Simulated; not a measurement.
# Cl6Cs2LiSm, PBE: a self-consistent calculation at fixed positions

Program: an electronic-structure code (development build), plane waves with its own PAW datasets. The cell is a known structure type with other elements put in, at an estimated volume. It was generated, and needn't be a real material.

## Input

Lengths are in Å, energies in eV and positions fractional. Keys for the starting density, mixing and convergence are left out.

```yaml
crystal:
  lattice:
    - [0.0, 5.2681578, 5.2681578]
    - [5.2681578, 0.0, 5.2681578]
    - [5.2681578, 5.2681578, 0.0]
  atoms:
    - { symbol: Cl, position: [0.75, 0.25, 0.25] }
    - { symbol: Cl, position: [0.25, 0.75, 0.25] }
    - { symbol: Cl, position: [0.25, 0.75, 0.75] }
    - { symbol: Cl, position: [0.75, 0.25, 0.75] }
    - { symbol: Cl, position: [0.25, 0.25, 0.75] }
    - { symbol: Cl, position: [0.75, 0.75, 0.25] }
    - { symbol: Cs, position: [0.25, 0.25, 0.25] }
    - { symbol: Cs, position: [0.75, 0.75, 0.75] }
    - { symbol: Li, position: [0.5, 0.5, 0.5] }
    - { symbol: Sm, position: [0.0, 0.0, 0.0] }
kpoints:
  mp_grid: { grid: [3, 3, 3], shift: [0.0, 0.0, 0.0] }
magnetization:
  spin_polarized: true
scf:
  occupations: { method: cold, width: 0.0511 }
hamiltonian:
  pseudopotentials: { kind: paw }
  xc: pbe
basis:
  ecutwfc: 420
```

## Result

- Free energy: -26288.0856 eV per cell, -2628.8086 eV per atom (its zero depends on the PAW datasets)
- Energy extrapolated to zero smearing: -26288.0856 eV per cell
- Valence electrons: 79
- k-points at the start of the run: 14 (the crystal's symmetry wasn't imposed)
- Spin: collinear
- Total spin moment of the cell: about 5.0 μB

Electrons near each atom are the smooth valence density's integral over a sphere (radii in Å: Cl 1.28, Cs 1.40, Li 1.40, Sm 1.40). The spheres may overlap, only waves up to 11 Å⁻¹ are summed, and the values aren't ionic charges. The spin moments are the program's own, from other spheres that don't overlap.

| Atom | Electrons | Spin moment, μB |
|---|---|---|
| Cl 1 | 6.25 | -0.02 |
| Cl 2 | 6.25 | -0.03 |
| Cl 3 | 6.25 | -0.02 |
| Cl 4 | 6.25 | -0.03 |
| Cl 5 | 6.25 | -0.03 |
| Cl 6 | 6.25 | -0.03 |
| Cs 7 | 6.68 | 0.00 |
| Cs 8 | 6.68 | 0.00 |
| Li 9 | 2.49 | 0.00 |
| Sm 10 | 13.72 | 5.05 |

Long-wave Fourier components of the smooth valence density, as its integral over the cell times exp(-iG·r), in electrons:

| h k l | d, Å | Re | Im |
|---|---|---|---|
| 0 0 1 | 6.083 | 10.8 | 0.00 |
| 0 1 0 | 6.083 | 10.8 | 0.00 |
| 1 0 0 | 6.083 | 10.8 | 0.00 |
| 1 1 1 | 6.083 | 10.8 | 0.00 |
| 0 1 1 | 5.268 | 14.1 | 0.00 |
| 1 0 1 | 5.268 | 14.1 | 0.00 |
| 1 1 0 | 5.268 | 14.1 | 0.00 |
| 0 1 -1 | 3.725 | 11.7 | 0.00 |
| 1 0 -1 | 3.725 | 11.7 | 0.00 |
| 1 1 2 | 3.725 | 11.7 | 0.00 |
| 1 2 1 | 3.725 | 11.7 | 0.00 |
| 1 -1 0 | 3.725 | 11.7 | 0.00 |
| 2 1 1 | 3.725 | 11.7 | 0.00 |
| 0 1 2 | 3.177 | 7.26 | 0.00 |

This state isn't known to be the ground state. An open f shell has many self-consistent states, and a run often ends in a higher one.
